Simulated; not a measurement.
# B13N2, a composed functional: a self-consistent calculation at fixed positions

Program: an electronic-structure code (development build), plane waves with its own PAW datasets. The cell is a slab in vacuum. It was generated, and needn't be a real material.

## Input

Lengths are in Å, energies in eV and positions fractional. Keys for the starting density, mixing and convergence are left out.

```yaml
crystal:
  lattice:
    - [5.024915, 0.0, 0.0]
    - [2.223578, -4.502582, 0.0]
    - [0.0, 0.0, 20.96533875]
  atoms:
    - { symbol: B, position: [0.341389, 0.332774, 0.48312357] }
    - { symbol: B, position: [0.508013, 0.97344, 0.57893559] }
    - { symbol: B, position: [0.983074, 0.520704, 0.59456892] }
    - { symbol: B, position: [0.794863, 0.839234, 0.40816941] }
    - { symbol: B, position: [0.472196, 0.963538, 0.49527366] }
    - { symbol: B, position: [0.952384, 0.485035, 0.49089029] }
    - { symbol: B, position: [0.156571, 0.052362, 0.45974097] }
    - { symbol: B, position: [0.288314, 0.847708, 0.54506118] }
    - { symbol: B, position: [0.831719, 0.257074, 0.54657867] }
    - { symbol: B, position: [0.03088, 0.009468, 0.40543108] }
    - { symbol: B, position: [0.585883, 0.224404, 0.54261468] }
    - { symbol: B, position: [0.200632, 0.575151, 0.54320795] }
    - { symbol: "N", position: [0.422758, 0.422203, 0.42442971] }
    - { symbol: "N", position: [0.711303, 0.782936, 0.46954504] }
    - { symbol: B, position: [0.57847, 0.571372, 0.43788729] }
kpoints:
  mp_grid: { grid: [4, 4, 1], shift: [0.0, 0.0, 0.0] }
magnetization:
  spin_polarized: false
scf:
  occupations: { method: fermi_dirac }
  lower_state_search: "off"
hamiltonian:
  pseudopotentials: { kind: paw }
  xc: { exchange: { pbe: 0.31, slater: 0.69 }, correlation: lda }
efield:
  axis: 3
  dipole_correction: true
  amplitude: 0.24
basis:
  ecutwfc: 420
```

## Result

- Free energy: -2727.8750 eV per cell, -181.8583 eV per atom (its zero depends on the PAW datasets)
- Energy extrapolated to zero smearing: -2727.8209 eV per cell
- Valence electrons: 49
- k-points at the start of the run: 10
- Spin: not polarised

Electrons near each atom are the smooth valence density's integral over a sphere (radii in Å: B 1.15, N 1.02). The spheres may overlap, only waves up to 11 Å⁻¹ are summed, and the values aren't ionic charges.

| Atom | Electrons |
|---|---|
| B 1 | 4.25 |
| B 2 | 2.98 |
| B 3 | 2.51 |
| B 4 | 3.23 |
| B 5 | 4.99 |
| B 6 | 3.52 |
| B 7 | 3.58 |
| B 8 | 3.37 |
| B 9 | 3.25 |
| B 10 | 3.07 |
| B 11 | 3.94 |
| B 12 | 3.57 |
| N 13 | 5.27 |
| N 14 | 5.79 |
| B 15 | 3.75 |

Long-wave Fourier components of the smooth valence density, as its integral over the cell times exp(-iG·r), in electrons:

| h k l | d, Å | Re | Im |
|---|---|---|---|
| 0 0 1 | 20.965 | -45.0 | -2.62 |
| 0 0 2 | 10.483 | 34.2 | 4.39 |
| 0 0 3 | 6.988 | -20.6 | -4.89 |
| 0 0 4 | 5.241 | 7.94 | 4.21 |
| 1 0 0 | 4.505 | -4.74 | 0.34 |
| 0 1 0 | 4.503 | -0.98 | 1.31 |
| 1 0 1 | 4.405 | 5.16 | 0.66 |
| 1 0 -1 | 4.405 | 4.16 | -1.10 |
| 0 1 1 | 4.402 | 1.64 | -1.19 |
| 0 1 -1 | 4.402 | 0.17 | -1.06 |
| 1 1 0 | 4.267 | -3.61 | 2.25 |
| 0 0 5 | 4.193 | 0.91 | -2.85 |
| 1 1 1 | 4.181 | 4.52 | -3.59 |
| 1 1 -1 | 4.181 | 2.64 | -0.10 |

This state isn't known to be the ground state.
